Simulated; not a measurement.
# NdBr2, LDA with spin-orbit coupling: a self-consistent calculation at fixed positions

Program: an electronic-structure code (development build), plane waves with its own PAW datasets. The cell is a known structure type with other elements put in, then strained and with its atoms displaced. It was generated, and needn't be a real material.

## Input

Lengths are in Å, energies in eV and positions fractional. Keys for the starting density, mixing and convergence are left out.

```yaml
crystal:
  lattice:
    - [0.007786, 3.561902, 3.608054]
    - [3.572182, -0.016292, 3.632132]
    - [3.551476, 3.565273, 0.004415]
  atoms:
    - { symbol: Nd, position: [0.008951, 0.007158, 0.995369], spin: 3, spin_axis: [0.00154, 0.70254, 0.71164] }
    - { symbol: Br, position: [0.247248, 0.25692, 0.240207] }
    - { symbol: Br, position: [0.746321, 0.748777, 0.749058] }
kpoints:
  mp_grid: { grid: [5, 4, 4], shift: [0.5, 0.5, 0.0] }
magnetization:
  noncollinear: true
  spin_orbit: true
scf:
  occupations: { method: fermi_dirac }
hamiltonian:
  pseudopotentials: { kind: paw_fr }
  xc: lda
basis:
  ecutwfc: 420
```

## Result

- Free energy: -12544.5450 eV per cell, -4181.5150 eV per atom (its zero depends on the PAW datasets)
- Energy extrapolated to zero smearing: -12544.3747 eV per cell
- Valence electrons: 28
- k-points at the start of the run: 80
- Spin: spinor wavefunctions
- Total spin moment of the cell: about (-2.1, 2.2, 2.5) μB

Electrons near each atom are the smooth valence density's integral over a sphere (radii in Å: Nd 1.40, Br 1.40). The spheres may overlap, only waves up to 11 Å⁻¹ are summed, and the values aren't ionic charges. The spin moments are the program's own, under a smooth weight round each atom that overlaps its neighbours', so an atom can show some of a neighbour's spin and they needn't add up to the total.

| Atom | Electrons | Spin moment (x, y, z), μB |
|---|---|---|
| Nd 1 | 11.58 | -1.78, 1.91, 2.16 |
| Br 2 | 6.13 | 0.00, 0.00, 0.00 |
| Br 3 | 6.13 | 0.00, 0.00, 0.00 |

Long-wave Fourier components of the smooth valence density, as its integral over the cell times exp(-iG·r), in electrons:

| h k l | d, Å | Re | Im |
|---|---|---|---|
| 0 1 0 | 4.160 | 8.86 | -0.41 |
| 1 1 1 | 4.135 | 9.04 | -0.66 |
| 0 0 1 | 4.128 | 9.29 | 0.27 |
| 1 0 0 | 4.123 | 8.99 | -0.51 |
| 1 1 0 | 3.618 | 0.41 | -0.85 |
| 1 0 1 | 3.572 | 0.50 | -0.64 |
| 0 1 1 | 3.558 | 0.50 | -0.25 |
| 0 1 -1 | 2.549 | 9.35 | -0.60 |
| 1 2 1 | 2.547 | 9.32 | -0.56 |
| 2 1 1 | 2.535 | 9.22 | -0.46 |
| 1 0 -1 | 2.527 | 9.19 | -0.51 |
| 1 -1 0 | 2.525 | 9.19 | 0.09 |
| 1 1 2 | 2.516 | 9.12 | 0.04 |
| 1 2 0 | 2.184 | 4.15 | -0.60 |

This state isn't known to be the ground state. An open f shell has many self-consistent states, and a run often ends in a higher one.
